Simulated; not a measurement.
# K2Se4Nb2, r2SCAN with spin-orbit coupling: a self-consistent calculation at fixed positions

Program: an electronic-structure code (development build), plane waves with its own PAW datasets. The cell matches entry 1538427 of the Crystallography Open Database, at 1.001 times its volume per atom.

## Input

Lengths are in Å, energies in eV and positions fractional. Keys for the starting density, mixing and convergence are left out.

```yaml
crystal:
  lattice:
    - [3.480763, 0.0, 0.0]
    - [-1.740381, 3.014431, 0.0]
    - [0.0, 0.0, 17.043736]
  atoms:
    - { symbol: K, position: [0.0, 0.0, 0.0] }
    - { symbol: K, position: [0.0, 0.0, 0.5] }
    - { symbol: Se, position: [0.3333, 0.6667, 0.152] }
    - { symbol: Se, position: [0.6666, 0.3333, 0.652] }
    - { symbol: Se, position: [0.3333, 0.6667, 0.348] }
    - { symbol: Se, position: [0.6667, 0.3334, 0.848] }
    - { symbol: Nb, position: [0.0, 0.0, 0.25] }
    - { symbol: Nb, position: [0.0, 0.0, 0.75] }
kpoints:
  mp_grid: { grid: [6, 6, 1], shift: [0.0, 0.0, 0.5] }
magnetization:
  noncollinear: true
  spin_orbit: true
scf:
  occupations: { method: fermi_dirac }
hamiltonian:
  pseudopotentials: { kind: paw_fr }
  xc: r2scan
basis:
  ecutwfc: 500
```

## Result

- Free energy: -34108.9656 eV per cell, -4263.6207 eV per atom (its zero depends on the PAW datasets)
- Energy extrapolated to zero smearing: -34108.9640 eV per cell
- Valence electrons: 108
- k-points at the start of the run: 13
- Spin: spinor wavefunctions, with every site's spin moment under 0.01 μB

Electrons near each atom are the smooth valence density's integral over a sphere (radii in Å: K 1.40, Se 1.40, Nb 1.40). The spheres may overlap, only waves up to 11 Å⁻¹ are summed, and the values aren't ionic charges.

| Atom | Electrons |
|---|---|
| K 1 | 7.89 |
| K 2 | 7.89 |
| Se 3 | 15.25 |
| Se 4 | 15.25 |
| Se 5 | 15.25 |
| Se 6 | 15.25 |
| Nb 7 | 11.38 |
| Nb 8 | 11.38 |

Long-wave Fourier components of the smooth valence density, as its integral over the cell times exp(-iG·r), in electrons:

| h k l | d, Å | Re | Im |
|---|---|---|---|
| 0 0 2 | 8.522 | -27.7 | 0.00 |
| 0 0 4 | 4.261 | -9.95 | 0.00 |
| 1 0 0 | 3.014 | 1.80 | 0.00 |
| 0 1 0 | 3.014 | 1.80 | 0.00 |
| 1 -1 0 | 3.014 | 1.79 | -0.01 |
| 1 0 1 | 2.968 | -30.7 | 0.00 |
| 1 0 -1 | 2.968 | 30.7 | 0.01 |
| 0 1 1 | 2.968 | 30.7 | 0.00 |
| 0 1 -1 | 2.968 | -30.7 | 0.01 |
| 1 -1 1 | 2.968 | 30.7 | 0.01 |
| 1 -1 -1 | 2.968 | -30.7 | -0.01 |
| 1 0 2 | 2.842 | 3.95 | 0.01 |
| 1 0 -2 | 2.842 | 3.96 | 0.00 |
| 0 1 2 | 2.842 | 3.95 | -0.01 |

This state isn't known to be the ground state.
